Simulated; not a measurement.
# PBr, PBE: a self-consistent calculation at fixed positions

Program: an electronic-structure code (development build), plane waves with its own PAW datasets. The system is an isolated atom, molecule or cluster in a periodic box.

## Input

Lengths are in Å, energies in eV and positions fractional. Keys for the starting density, mixing and convergence are left out.

```yaml
crystal:
  lattice:
    - [12.60876, 0.0, 0.0]
    - [0.0, 12.60876, 0.0]
    - [0.0, 0.0, 12.60876]
  atoms:
    - { symbol: P, position: [0.5, 0.5, 0.423249376], spin: 2.0 }
    - { symbol: Br, position: [0.5, 0.5, 0.576750624] }
kpoints:
  mp_grid: { grid: [1, 1, 1], shift: [0.0, 0.0, 0.0] }
magnetization:
  spin_polarized: true
scf:
  occupations: { method: gaussian, width: 0.0345 }
hamiltonian:
  pseudopotentials: { kind: paw }
  xc: pbe
basis:
  ecutwfc: 420
```

## Result

- Free energy: -3536.5471 eV per cell, -1768.2735 eV per atom (its zero depends on the PAW datasets)
- Energy extrapolated to zero smearing: -3536.5471 eV per cell
- Valence electrons: 12
- k-points at the start of the run: 1
- Spin: collinear
- Total spin moment of the cell: about 2.0 μB

Electrons near each atom are the smooth valence density's integral over a sphere (radii in Å: P 1.39, Br 1.40). The spheres may overlap, only waves up to 11 Å⁻¹ are summed, and the values aren't ionic charges. The spin moments are the program's own, from other spheres that don't overlap.

| Atom | Electrons | Spin moment, μB |
|---|---|---|
| P 1 | 4.60 | 0.47 |
| Br 2 | 6.37 | 0.12 |

Long-wave Fourier components of the smooth valence density, as its integral over the cell times exp(-iG·r), in electrons:

| h k l | d, Å | Re | Im |
|---|---|---|---|
| 0 0 1 | 12.609 | -10.1 | 0.82 |
| 0 1 0 | 12.609 | -11.3 | 0.00 |
| 1 0 0 | 12.609 | -11.3 | 0.00 |
| 0 1 1 | 8.916 | 9.50 | -0.81 |
| 0 1 -1 | 8.916 | 9.50 | 0.81 |
| 1 0 1 | 8.916 | 9.50 | -0.81 |
| 1 0 -1 | 8.916 | 9.50 | 0.81 |
| 1 1 0 | 8.916 | 10.7 | 0.00 |
| 1 -1 0 | 8.916 | 10.7 | 0.00 |
| 1 1 1 | 7.280 | -8.98 | 0.79 |
| 1 1 -1 | 7.280 | -8.98 | -0.79 |
| 1 -1 1 | 7.280 | -8.98 | 0.79 |
| 1 -1 -1 | 7.280 | -8.98 | -0.79 |
| 0 0 2 | 6.304 | 5.46 | -1.37 |

This state isn't known to be the ground state.
